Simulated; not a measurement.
# Cu3Te4Nb, a composed functional: a self-consistent calculation at fixed positions

Program: an electronic-structure code (development build), plane waves with its own PAW datasets. The cell is a crystal's, with a point defect. It was generated, and needn't be a real material.

## Input

Lengths are in Å, energies in eV and positions fractional. Keys for the starting density, mixing and convergence are left out.

```yaml
crystal:
  lattice:
    - [6.212407, 0.056244, 0.016899]
    - [0.056244, 6.175224, 0.040445]
    - [0.016899, 0.040445, 6.176899]
  atoms:
    - { symbol: Cu, position: [0.484944, 0.000943, 0.025428] }
    - { symbol: Cu, position: [0.970469, 0.494202, 0.014444] }
    - { symbol: Cu, position: [0.993288, 0.996406, 0.490659] }
    - { symbol: Te, position: [0.010267, 0.998048, 0.989961] }
    - { symbol: Te, position: [0.230216, 0.237037, 0.235407] }
    - { symbol: Te, position: [0.231311, 0.746958, 0.762191] }
    - { symbol: Nb, position: [0.748712, 0.752137, 0.244223] }
    - { symbol: Te, position: [0.755074, 0.250598, 0.742355] }
kpoints:
  mp_grid: { grid: [3, 3, 3], shift: [0.5, 0.0, 0.0] }
magnetization:
  spin_polarized: false
scf:
  occupations: { method: fermi_dirac, width: 0.0964 }
  lower_state_search: "off"
hamiltonian:
  pseudopotentials: { kind: paw }
  xc:
    exchange: { pbe: { weight: 1.0, kappa: 0.909, mu: 0.1437 } }
    correlation: pbesol
basis:
  ecutwfc: 420
```

## Result

- Free energy: -51983.8731 eV per cell, -6497.9841 eV per atom (its zero depends on the PAW datasets)
- Energy extrapolated to zero smearing: -51983.7302 eV per cell
- Valence electrons: 134
- k-points at the start of the run: 14
- Spin: not polarised

Electrons near each atom are the smooth valence density's integral over a sphere (radii in Å: Cu 1.40, Te 1.40, Nb 1.40). The spheres may overlap, only waves up to 11 Å⁻¹ are summed, and the values aren't ionic charges.

| Atom | Electrons |
|---|---|
| Cu 1 | 18.51 |
| Cu 2 | 18.56 |
| Cu 3 | 18.51 |
| Te 4 | 14.41 |
| Te 5 | 14.26 |
| Te 6 | 14.18 |
| Nb 7 | 11.15 |
| Te 8 | 14.13 |

Long-wave Fourier components of the smooth valence density, as its integral over the cell times exp(-iG·r), in electrons:

| h k l | d, Å | Re | Im |
|---|---|---|---|
| 1 0 0 | 6.212 | 34.9 | -1.23 |
| 0 0 1 | 6.176 | 33.2 | -1.64 |
| 0 1 0 | 6.174 | 32.4 | -3.07 |
| 1 1 0 | 4.419 | -1.19 | -5.67 |
| 0 1 1 | 4.395 | -7.55 | -2.91 |
| 1 0 1 | 4.391 | -7.27 | -0.94 |
| 1 0 -1 | 4.368 | -1.79 | -3.29 |
| 1 -1 0 | 4.340 | -7.33 | -4.87 |
| 0 1 -1 | 4.338 | -1.91 | 2.79 |
| 1 1 1 | 3.616 | -40.1 | 37.2 |
| 1 1 -1 | 3.572 | -33.0 | -49.7 |
| 1 -1 -1 | 3.560 | -35.5 | 31.2 |
| 1 -1 1 | 3.542 | -33.6 | -41.0 |
| 2 0 0 | 3.106 | 17.1 | 4.26 |

This state isn't known to be the ground state.
